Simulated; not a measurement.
# ThNi2, PBE: a self-consistent calculation at fixed positions

Program: an electronic-structure code (development build), plane waves with its own PAW datasets. The cell is a known structure type with other elements put in, at an estimated volume, with no exact symmetry. It was generated, and needn't be a real material.

## Input

Lengths are in Å, energies in eV and positions fractional. Keys for the starting density, mixing and convergence are left out.

```yaml
crystal:
  lattice:
    - [1.977151, 3.431582, 0.002582]
    - [-1.972724, 3.429027, 0.009657]
    - [-0.006858, 0.006849, 3.811059]
  atoms:
    - { symbol: Th, position: [0.985549, 0.00704, 0.99994] }
    - { symbol: Ni, position: [0.328467, 0.334104, 0.511796], spin: 1.77, spin_axis: [0.0, 0.0, 1.0] }
    - { symbol: Ni, position: [0.668968, 0.67406, 0.499935], spin: 1.77, spin_axis: [0.86603, 0.0, -0.5] }
kpoints:
  mp_grid: { grid: [5, 5, 5], shift: [0.0, 0.5, 0.5] }
magnetization:
  noncollinear: true
  spin_orbit: false
scf:
  occupations: { method: fermi_dirac, width: 0.0261 }
hamiltonian:
  pseudopotentials: { kind: paw }
  xc: pbe
basis:
  ecutwfc: 420
```

## Result

The moments were held by a constraint that the input above leaves out: spin_locking {"lock_directions": true}.

- Free energy: -24914.2652 eV per cell, -8304.7551 eV per atom (its zero depends on the PAW datasets)
- Energy extrapolated to zero smearing: -24914.2613 eV per cell
- Valence electrons: 48
- k-points at the start of the run: 63
- Spin: spinor wavefunctions, with every site's spin moment under 0.01 μB

Electrons near each atom are the smooth valence density's integral over a sphere (radii in Å: Th 1.40, Ni 1.38). The spheres may overlap, only waves up to 11 Å⁻¹ are summed, and the values aren't ionic charges.

| Atom | Electrons |
|---|---|
| Th 1 | 8.61 |
| Ni 2 | 18.01 |
| Ni 3 | 18.01 |

Long-wave Fourier components of the smooth valence density, as the integral over the cell of the density times exp(-iG·r), in electrons:

| h k l | d, Å | Re | Im |
|---|---|---|---|
| 0 0 1 | 3.811 | -24.3 | 1.12 |
| 1 1 0 | 3.430 | -10.7 | 0.51 |
| 1 0 0 | 3.425 | -9.02 | 0.34 |
| 0 1 0 | 3.421 | -9.04 | 0.14 |
| 1 1 1 | 2.554 | 15.2 | -0.57 |
| 0 1 1 | 2.552 | 15.4 | -0.92 |
| 1 0 -1 | 2.549 | 13.7 | 0.73 |
| 1 0 1 | 2.546 | 15.3 | -0.14 |
| 1 1 -1 | 2.545 | 16.7 | 0.39 |
| 0 1 -1 | 2.540 | 13.7 | 0.01 |
| 2 1 0 | 1.980 | 21.6 | -0.07 |
| 1 2 0 | 1.978 | 21.6 | -0.89 |
| 1 -1 0 | 1.975 | 21.6 | 0.82 |
| 0 0 2 | 1.905 | 20.6 | -1.47 |
